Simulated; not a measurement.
# Ir2Sb2, r2SCAN: a self-consistent calculation at fixed positions

Program: an electronic-structure code (development build), plane waves with its own PAW datasets. The cell is a known structure type with other elements put in, at an estimated volume. It was generated, and needn't be a real material.

## Input

Lengths are in Å, energies in eV and positions fractional. Keys for the starting density, mixing and convergence are left out.

```yaml
crystal:
  lattice:
    - [1.99514128, 3.45568271, 0.0]
    - [-1.99514128, 3.45568271, 0.0]
    - [0.0, 0.0, 5.35478279]
  atoms:
    - { symbol: Ir, position: [0.0, 0.0, 0.0] }
    - { symbol: Ir, position: [0.0, 0.0, 0.5] }
    - { symbol: Sb, position: [0.33333, 0.33334, 0.25] }
    - { symbol: Sb, position: [0.66666, 0.66667, 0.75] }
kpoints:
  mp_grid: { grid: [5, 5, 4], shift: [0.0, 0.0, 0.0] }
magnetization:
  spin_polarized: false
scf:
  occupations: { method: fermi_dirac, width: 0.045 }
  lower_state_search: "off"
hamiltonian:
  pseudopotentials: { kind: paw }
  xc: r2scan
basis:
  ecutwfc: 500
```

## Result

- Free energy: -36896.4175 eV per cell, -9224.1044 eV per atom (its zero depends on the PAW datasets)
- Energy extrapolated to zero smearing: -36896.4059 eV per cell
- Valence electrons: 64
- k-points at the start of the run: 15
- Spin: not polarised

Electrons near each atom are the smooth valence density's integral over a sphere (radii in Å: Ir 1.40, Sb 1.40). The spheres may overlap, only waves up to 11 Å⁻¹ are summed, and the values aren't ionic charges.

| Atom | Electrons |
|---|---|
| Ir 1 | 16.36 |
| Ir 2 | 16.36 |
| Sb 3 | 13.36 |
| Sb 4 | 13.36 |

Long-wave Fourier components of the smooth valence density, as its integral over the cell times exp(-iG·r), in electrons:

| h k l | d, Å | Re | Im |
|---|---|---|---|
| 1 0 0 | 3.456 | 12.8 | 0.00 |
| 0 1 0 | 3.456 | 12.8 | 0.00 |
| 1 1 0 | 3.456 | 12.8 | 0.00 |
| 1 0 1 | 2.904 | -14.9 | 0.00 |
| 1 0 -1 | 2.904 | 14.9 | 0.00 |
| 0 1 1 | 2.904 | -14.9 | 0.00 |
| 0 1 -1 | 2.904 | 14.9 | 0.00 |
| 1 1 1 | 2.904 | 14.9 | 0.00 |
| 1 1 -1 | 2.904 | -14.9 | 0.00 |
| 0 0 2 | 2.677 | 1.79 | 0.00 |
| 1 0 2 | 2.116 | 18.9 | 0.00 |
| 1 0 -2 | 2.116 | 18.9 | 0.00 |
| 0 1 2 | 2.116 | 18.9 | 0.00 |
| 0 1 -2 | 2.116 | 18.9 | 0.00 |

This state isn't known to be the ground state.
